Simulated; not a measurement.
# Pb2S2Sb2, BLYP: a self-consistent calculation at fixed positions

Program: an electronic-structure code (development build), plane waves with its own PAW datasets. The cell is a known structure type with other elements put in, then strained and with its atoms displaced. It was generated, and needn't be a real material.

## Input

Lengths are in Å, energies in eV and positions fractional. Keys for the starting density, mixing and convergence are left out.

```yaml
crystal:
  lattice:
    - [4.384913, -0.010188, -0.050796]
    - [-0.010188, 4.379517, 0.007637]
    - [-0.089545, 0.013464, 7.654783]
  atoms:
    - { symbol: Pb, position: [0.005203, 0.539941, 0.202706] }
    - { symbol: Pb, position: [0.479732, 0.006571, 0.791335] }
    - { symbol: S, position: [0.00772, 0.490059, 0.653477] }
    - { symbol: S, position: [0.49243, 0.010882, 0.349353] }
    - { symbol: Sb, position: [0.487748, 0.508205, 0.004323] }
    - { symbol: Sb, position: [0.999159, 0.006079, 0.005642] }
kpoints:
  mp_grid: { grid: [4, 4, 3], shift: [0.0, 0.5, 0.0] }
magnetization:
  spin_polarized: false
scf:
  occupations: { method: fermi_dirac, width: 0.0521 }
  lower_state_search: "off"
hamiltonian:
  pseudopotentials: { kind: paw }
  xc: blyp
basis:
  ecutwfc: 420
```

## Result

- Free energy: -38676.7167 eV per cell, -6446.1194 eV per atom (its zero depends on the PAW datasets)
- Energy extrapolated to zero smearing: -38676.6826 eV per cell
- Valence electrons: 70
- k-points at the start of the run: 24
- Spin: not polarised

Electrons near each atom are the smooth valence density's integral over a sphere (radii in Å: Pb 1.40, S 1.32, Sb 1.40). The spheres may overlap, only waves up to 11 Å⁻¹ are summed, and the values aren't ionic charges.

| Atom | Electrons |
|---|---|
| Pb 1 | 12.35 |
| Pb 2 | 12.24 |
| S 3 | 5.03 |
| S 4 | 5.04 |
| Sb 5 | 13.43 |
| Sb 6 | 13.46 |

Long-wave Fourier components of the smooth valence density, as its integral over the cell times exp(-iG·r), in electrons:

| h k l | d, Å | Re | Im |
|---|---|---|---|
| 0 0 1 | 7.653 | 27.6 | -0.67 |
| 1 0 0 | 4.384 | 0.11 | -2.82 |
| 0 1 0 | 4.380 | 0.31 | 1.69 |
| 1 0 -1 | 3.843 | -0.40 | 10.8 |
| 0 0 2 | 3.827 | 2.97 | -1.85 |
| 0 1 1 | 3.807 | 2.24 | 12.3 |
| 0 1 -1 | 3.796 | -2.81 | -10.3 |
| 1 0 1 | 3.767 | 1.24 | -12.6 |
| 1 -1 0 | 3.106 | -2.50 | -1.41 |
| 1 1 0 | 3.091 | -2.39 | 1.44 |
| 1 0 -2 | 2.917 | -0.12 | 12.9 |
| 1 -1 -1 | 2.897 | 16.7 | 1.41 |
| 0 1 2 | 2.886 | 0.79 | 10.9 |
| 1 1 -1 | 2.880 | 13.4 | 1.24 |

This state isn't known to be the ground state.
